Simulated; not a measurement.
# Pb2GdIn2, HSE06: a self-consistent calculation at fixed positions

Program: an electronic-structure code (development build), plane waves with its own PAW datasets. The cell is a known structure type with other elements put in, then strained and with its atoms displaced. It was generated, and needn't be a real material.

## Input

Lengths are in Å, energies in eV and positions fractional. Keys for the starting density, mixing and convergence are left out.

```yaml
crystal:
  lattice:
    - [-0.001856, 4.707995, 0.008067]
    - [4.560057, -0.001856, -0.039272]
    - [2.328366, 2.342949, -5.954054]
  atoms:
    - { symbol: Pb, position: [0.385939, 0.393135, 0.183234] }
    - { symbol: Pb, position: [0.621427, 0.648468, 0.702281] }
    - { symbol: Gd, position: [0.911892, 0.958823, 0.992429], spin: 7.0 }
    - { symbol: In, position: [0.677047, 0.229141, 0.548683] }
    - { symbol: In, position: [0.183957, 0.710219, 0.534641] }
kpoints:
  mp_grid: { grid: [4, 4, 3], shift: [0, 0, 0] }
magnetization:
  spin_polarized: true
scf:
  occupations: { method: fermi_dirac, width: 0.0191 }
hamiltonian:
  pseudopotentials: { kind: paw }
  xc: hse06
basis:
  ecutwfc: 420
```

## Result

- Free energy: -44354.6619 eV per cell, -8870.9324 eV per atom (its zero depends on the PAW datasets)
- Energy extrapolated to zero smearing: -44354.6610 eV per cell
- Valence electrons: 72
- k-points at the start of the run: 26
- Spin: collinear
- Total spin moment of the cell: about 7.5 μB

Electrons near each atom are the smooth valence density's integral over a sphere (radii in Å: Pb 1.40, Gd 1.40, In 1.40). The spheres may overlap, only waves up to 11 Å⁻¹ are summed, and the values aren't ionic charges. The spin moments are the program's own, from other spheres that don't overlap.

| Atom | Electrons | Spin moment, μB |
|---|---|---|
| Pb 1 | 12.20 | -0.02 |
| Pb 2 | 12.67 | -0.01 |
| Gd 3 | 15.58 | 7.23 |
| In 4 | 11.82 | 0.01 |
| In 5 | 11.72 | 0.00 |

Long-wave Fourier components of the smooth valence density, as its integral over the cell times exp(-iG·r), in electrons:

| h k l | d, Å | Re | Im |
|---|---|---|---|
| 0 0 1 | 5.938 | -4.91 | 6.86 |
| 1 0 0 | 4.382 | -4.10 | 7.15 |
| 1 0 1 | 4.372 | -3.26 | 2.72 |
| 0 1 1 | 4.281 | -0.36 | 0.44 |
| 0 1 0 | 4.233 | -2.26 | 4.87 |
| 1 -1 0 | 3.277 | 11.1 | 1.03 |
| 1 1 1 | 3.274 | 8.01 | 5.95 |
| 1 0 -1 | 3.035 | 18.7 | 2.10 |
| 1 0 2 | 3.025 | 16.8 | 12.6 |
| 0 1 2 | 3.014 | 15.2 | 9.43 |
| 0 0 2 | 2.969 | 11.9 | -16.3 |
| 0 1 -1 | 2.965 | 19.0 | -2.51 |
| 1 -1 -1 | 2.887 | 24.0 | 9.00 |
| 1 1 2 | 2.879 | 21.5 | 10.1 |

This state isn't known to be the ground state.
